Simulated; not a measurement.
# Ag8As4K4O16P, PBE: a self-consistent calculation at fixed positions

Program: an electronic-structure code (development build), plane waves with its own PAW datasets. The cell is a crystal's, with a point defect. It was generated, and needn't be a real material.

## Input

Lengths are in Å, energies in eV and positions fractional. Keys for the starting density, mixing and convergence are left out.

```yaml
crystal:
  lattice:
    - [-5.942618, 0.004799, 7.137365]
    - [5.945171, 0.005389, 7.139494]
    - [0.000295, 5.947294, 0.004247]
  atoms:
    - { symbol: Ag, position: [0.375278, 0.373709, 0.499127] }
    - { symbol: Ag, position: [0.380655, 0.875366, 0.004829] }
    - { symbol: Ag, position: [0.86989, 0.371373, 0.992902] }
    - { symbol: Ag, position: [0.877257, 0.873002, 0.503675] }
    - { symbol: Ag, position: [0.125433, 0.126366, 0.501527] }
    - { symbol: Ag, position: [0.124651, 0.627265, 0.990501] }
    - { symbol: Ag, position: [0.628491, 0.125101, 0.993865] }
    - { symbol: Ag, position: [0.621822, 0.619523, 0.513544] }
    - { symbol: As, position: [0.996607, 0.998641, 0.000678] }
    - { symbol: As, position: [0.000295, 0.503457, 0.501999] }
    - { symbol: As, position: [0.495845, 0.001677, 0.492869] }
    - { symbol: As, position: [0.498069, 0.506597, 0.993584] }
    - { symbol: K, position: [0.257034, 0.246141, 0.008124] }
    - { symbol: K, position: [0.250567, 0.75664, 0.503407] }
    - { symbol: K, position: [0.746524, 0.248847, 0.499294] }
    - { symbol: K, position: [0.75542, 0.749587, 0.994731] }
    - { symbol: O, position: [0.018742, 0.343438, 0.667574] }
    - { symbol: O, position: [0.01863, 0.845929, 0.169462] }
    - { symbol: O, position: [0.511533, 0.3439, 0.147862] }
    - { symbol: O, position: [0.515553, 0.84897, 0.677283] }
    - { symbol: O, position: [0.481432, 0.154849, 0.665284] }
    - { symbol: O, position: [0.487392, 0.65059, 0.157927] }
    - { symbol: O, position: [0.985018, 0.150366, 0.167499] }
    - { symbol: O, position: [0.98124, 0.660711, 0.665333] }
    - { symbol: O, position: [0.352025, 0.009582, 0.330139] }
    - { symbol: O, position: [0.349299, 0.517386, 0.828514] }
    - { symbol: O, position: [0.849094, 0.01738, 0.822379] }
    - { symbol: O, position: [0.851494, 0.515991, 0.340169] }
    - { symbol: O, position: [0.148757, 0.491609, 0.324339] }
    - { symbol: O, position: [0.151117, 0.985506, 0.833129] }
    - { symbol: O, position: [0.660722, 0.482287, 0.837882] }
    - { symbol: O, position: [0.655918, 0.986643, 0.327847] }
    - { symbol: P, position: [0.645056, 0.347614, 0.903317] }
kpoints:
  mp_grid: { grid: [2, 2, 3], shift: [0.5, 0.5, 0.0] }
magnetization:
  spin_polarized: false
scf:
  occupations: { method: fermi_dirac, width: 0.0517 }
  lower_state_search: "off"
hamiltonian:
  pseudopotentials: { kind: paw }
  xc: pbe
basis:
  ecutwfc: 420
```

## Result

- Free energy: -96114.3637 eV per cell, -2912.5565 eV per atom (its zero depends on the PAW datasets)
- Energy extrapolated to zero smearing: -96114.3411 eV per cell
- Valence electrons: 349
- k-points at the start of the run: 6
- Spin: not polarised

Electrons near each atom are the smooth valence density's integral over a sphere (radii in Å: Ag 1.40, As 1.40, K 1.40, O 0.95, P 1.39). The spheres may overlap, only waves up to 11 Å⁻¹ are summed, and the values aren't ionic charges.

| Atom | Electrons |
|---|---|
| Ag 1 | 17.91 |
| Ag 2 | 17.95 |
| Ag 3 | 18.19 |
| Ag 4 | 17.96 |
| Ag 5 | 17.92 |
| Ag 6 | 17.94 |
| Ag 7 | 18.17 |
| Ag 8 | 17.91 |
| As 9 | 16.44 |
| As 10 | 16.40 |
| As 11 | 16.37 |
| As 12 | 17.29 |
| K 13 | 7.85 |
| K 14 | 7.85 |
| K 15 | 7.91 |
| K 16 | 7.85 |
| O 17 | 5.67 |
| O 18 | 5.71 |
| O 19 | 5.76 |
| O 20 | 5.66 |
| O 21 | 5.69 |
| O 22 | 5.76 |
| O 23 | 5.71 |
| O 24 | 5.70 |
| O 25 | 5.79 |
| O 26 | 5.74 |
| O 27 | 5.72 |
| O 28 | 5.75 |
| O 29 | 5.70 |
| O 30 | 5.70 |
| O 31 | 6.29 |
| O 32 | 5.66 |
| P 33 | 8.56 |

Long-wave Fourier components of the smooth valence density, as its integral over the cell times exp(-iG·r), in electrons:

| h k l | d, Å | Re | Im |
|---|---|---|---|
| 0 1 0 | 9.137 | -1.47 | -3.16 |
| 1 0 0 | 9.134 | -3.10 | 3.95 |
| 1 1 0 | 7.138 | 5.83 | 1.00 |
| 0 0 1 | 5.947 | 3.96 | 6.67 |
| 1 -1 0 | 5.944 | -1.38 | -5.31 |
| 0 1 1 | 4.987 | -0.58 | -5.66 |
| 1 0 1 | 4.986 | -7.37 | 2.74 |
| 0 1 -1 | 4.982 | -2.13 | 2.10 |
| 1 0 -1 | 4.982 | 0.51 | 4.81 |
| 1 1 1 | 4.572 | 51.9 | 3.55 |
| 0 2 0 | 4.569 | 45.8 | 1.12 |
| 2 0 0 | 4.567 | 48.9 | -0.33 |
| 1 1 -1 | 4.566 | 51.6 | -3.55 |
| 1 2 0 | 4.419 | -3.37 | -2.51 |

This state isn't known to be the ground state.
